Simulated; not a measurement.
# C, r2SCAN: a self-consistent calculation at fixed positions

Program: an electronic-structure code (development build), plane waves with its own PAW datasets. The system is an isolated atom, molecule or cluster in a periodic box.

## Input

Lengths are in Å, energies in eV and positions fractional. Keys for the starting density, mixing and convergence are left out.

```yaml
crystal:
  lattice:
    - [8.296114, 0.0, 0.0]
    - [0.0, 7.957102, 0.0]
    - [0.0, 0.0, 8.375903]
  atoms:
    - { symbol: C, position: [0.5, 0.5, 0.5], spin: 2.0 }
kpoints:
  mp_grid: { grid: [1, 1, 1], shift: [0.0, 0.0, 0.0] }
magnetization:
  spin_polarized: true
scf:
  occupations: { method: fermi_dirac }
hamiltonian:
  pseudopotentials: { kind: paw }
  xc: r2scan
basis:
  ecutwfc: 500
```

## Result

- Free energy: -244.0536 eV per cell, -244.0536 eV per atom (its zero depends on the PAW datasets)
- Energy extrapolated to zero smearing: -244.0531 eV per cell
- Valence electrons: 4
- k-points at the start of the run: 1 (the crystal's symmetry wasn't imposed)
- Spin: collinear
- Total spin moment of the cell: about 2.0 μB

Electrons near each atom are the smooth valence density's integral over a sphere (radii in Å: C 1.06). The spheres may overlap, only waves up to 11 Å⁻¹ are summed, and the values aren't ionic charges. The spin moments are the program's own, from other spheres that don't overlap.

| Atom | Electrons | Spin moment, μB |
|---|---|---|
| C 1 | 2.90 | 2.00 |

Long-wave Fourier components of the smooth valence density, as its integral over the cell times exp(-iG·r), in electrons:

| h k l | d, Å | Re | Im |
|---|---|---|---|
| 0 0 1 | 8.376 | -3.65 | 0.00 |
| 1 0 0 | 8.296 | -3.65 | 0.00 |
| 0 1 0 | 7.957 | -3.64 | 0.00 |
| 1 0 1 | 5.894 | 3.40 | 0.00 |
| 1 0 -1 | 5.894 | 3.29 | 0.00 |
| 0 1 1 | 5.769 | 3.41 | 0.00 |
| 0 1 -1 | 5.769 | 3.26 | 0.00 |
| 1 1 0 | 5.743 | 3.40 | 0.00 |
| 1 -1 0 | 5.743 | 3.26 | 0.00 |
| 1 1 1 | 4.736 | -3.23 | 0.00 |
| 1 1 -1 | 4.736 | -3.01 | 0.00 |
| 1 -1 1 | 4.736 | -2.98 | 0.00 |
| 1 -1 -1 | 4.736 | -3.01 | 0.00 |
| 0 0 2 | 4.188 | 2.83 | 0.00 |

This state isn't known to be the ground state.
